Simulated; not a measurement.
# PSb, r2SCAN: a self-consistent calculation at fixed positions

Program: an electronic-structure code (development build), plane waves with its own PAW datasets. The cell is a known structure type with other elements put in, then strained and with its atoms displaced. It was generated, and needn't be a real material.

## Input

Lengths are in Å, energies in eV and positions fractional. Keys for the starting density, mixing and convergence are left out.

```yaml
crystal:
  lattice:
    - [-0.057492, 2.838144, 2.904822]
    - [2.904214, -0.059382, 2.906712]
    - [2.938364, 2.874185, -0.093533]
  atoms:
    - { symbol: P, position: [0.556957, 0.474074, 0.444187] }
    - { symbol: Sb, position: [0.033255, 0.902742, 0.025433] }
kpoints:
  mp_grid: { grid: [5, 5, 5], shift: [0.0, 0.0, 0.0] }
magnetization:
  spin_polarized: false
scf:
  occupations: { method: cold, width: 0.059 }
  lower_state_search: "off"
hamiltonian:
  pseudopotentials: { kind: paw }
  xc: r2scan
basis:
  ecutwfc: 500
```

## Result

- Free energy: -7258.0024 eV per cell, -3629.0012 eV per atom (its zero depends on the PAW datasets)
- Energy extrapolated to zero smearing: -7258.0025 eV per cell
- Valence electrons: 20
- k-points at the start of the run: 63
- Spin: not polarised

Electrons near each atom are the smooth valence density's integral over a sphere (radii in Å: P 1.39, Sb 1.40). The spheres may overlap, only waves up to 11 Å⁻¹ are summed, and the values aren't ionic charges.

| Atom | Electrons |
|---|---|
| P 1 | 4.28 |
| Sb 2 | 12.92 |

Long-wave Fourier components of the smooth valence density, as its integral over the cell times exp(-iG·r), in electrons:

| h k l | d, Å | Re | Im |
|---|---|---|---|
| 0 0 1 | 3.444 | 7.52 | -2.33 |
| 0 1 0 | 3.393 | 5.75 | 5.19 |
| 1 0 0 | 3.388 | 7.38 | -1.23 |
| 1 1 1 | 3.301 | 7.13 | 1.95 |
| 1 1 0 | 2.950 | 9.67 | 3.04 |
| 0 1 1 | 2.949 | 9.26 | 4.61 |
| 1 0 1 | 2.885 | 9.55 | -3.06 |
| 1 0 -1 | 2.119 | 6.59 | -0.61 |
| 0 1 -1 | 2.097 | 4.82 | 4.21 |
| 1 -1 0 | 2.071 | 4.49 | -4.64 |
| 1 2 1 | 2.054 | 4.31 | 4.66 |
| 1 1 2 | 2.053 | 6.31 | 0.68 |
| 2 1 1 | 2.030 | 6.27 | 0.13 |
| 1 1 -1 | 1.806 | 4.35 | 2.72 |

This state isn't known to be the ground state.
